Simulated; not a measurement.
# H6Y2Be2, PBE: a self-consistent calculation at fixed positions

Program: an electronic-structure code (development build), plane waves with its own PAW datasets. The cell is a known structure type with other elements put in, at an estimated volume. It was generated, and needn't be a real material.

## Input

Lengths are in Å, energies in eV and positions fractional. Keys for the starting density, mixing and convergence are left out.

```yaml
crystal:
  lattice:
    - [4.603321, 0.0, 0.0]
    - [0.0, 5.361073, 0.0]
    - [-2.185975, 0.0, 6.739749]
  atoms:
    - { symbol: H, position: [0.907, 0.25, 0.6392] }
    - { symbol: H, position: [0.093, 0.75, 0.3608] }
    - { symbol: "Y", position: [0.1822, 0.75, 0.769] }
    - { symbol: "Y", position: [0.8178, 0.25, 0.231] }
    - { symbol: H, position: [0.6969, 0.4513, 0.8276] }
    - { symbol: H, position: [0.3031, 0.9513, 0.1724] }
    - { symbol: H, position: [0.3031, 0.5487, 0.1724] }
    - { symbol: H, position: [0.6969, 0.0487, 0.8276] }
    - { symbol: Be, position: [0.761, 0.25, 0.7614] }
    - { symbol: Be, position: [0.239, 0.75, 0.2386] }
kpoints:
  mp_grid: { grid: [4, 4, 3], shift: [0.0, 0.5, 0.5] }
magnetization:
  spin_polarized: false
scf:
  occupations: { method: fermi_dirac }
  lower_state_search: "off"
hamiltonian:
  pseudopotentials: { kind: paw }
  xc: pbe
basis:
  ecutwfc: 420
```

## Result

- Free energy: -7974.4250 eV per cell, -797.4425 eV per atom (its zero depends on the PAW datasets)
- Energy extrapolated to zero smearing: -7974.3540 eV per cell
- Valence electrons: 32
- k-points at the start of the run: 14
- Spin: not polarised

Electrons near each atom are the smooth valence density's integral over a sphere (radii in Å: H 0.66, Y 1.40, Be 1.31). The spheres may overlap, only waves up to 11 Å⁻¹ are summed, and the values aren't ionic charges.

| Atom | Electrons |
|---|---|
| H 1 | 0.72 |
| H 2 | 0.72 |
| Y 3 | 8.60 |
| Y 4 | 8.60 |
| H 5 | 0.73 |
| H 6 | 0.73 |
| H 7 | 0.73 |
| H 8 | 0.73 |
| Be 9 | 2.78 |
| Be 10 | 2.78 |

Long-wave Fourier components of the smooth valence density, as its integral over the cell times exp(-iG·r), in electrons:

| h k l | d, Å | Re | Im |
|---|---|---|---|
| 0 0 1 | 6.740 | 2.93 | 0.00 |
| 1 0 0 | 4.379 | 6.44 | 0.00 |
| 1 0 -1 | 4.333 | -7.61 | 0.00 |
| 0 1 1 | 4.196 | -9.28 | 0.00 |
| 0 1 -1 | 4.196 | 9.28 | 0.00 |
| 1 1 0 | 3.391 | 14.0 | 0.00 |
| 1 -1 0 | 3.391 | -14.0 | 0.00 |
| 1 1 -1 | 3.370 | 5.11 | 0.00 |
| 1 -1 -1 | 3.370 | -5.11 | 0.00 |
| 0 0 2 | 3.370 | -14.7 | 0.00 |
| 1 0 1 | 3.243 | 4.88 | 0.00 |
| 1 0 -2 | 3.188 | -4.90 | 0.00 |
| 0 1 2 | 2.853 | -2.75 | 0.00 |
| 0 1 -2 | 2.853 | 2.75 | 0.00 |

This state isn't known to be the ground state.
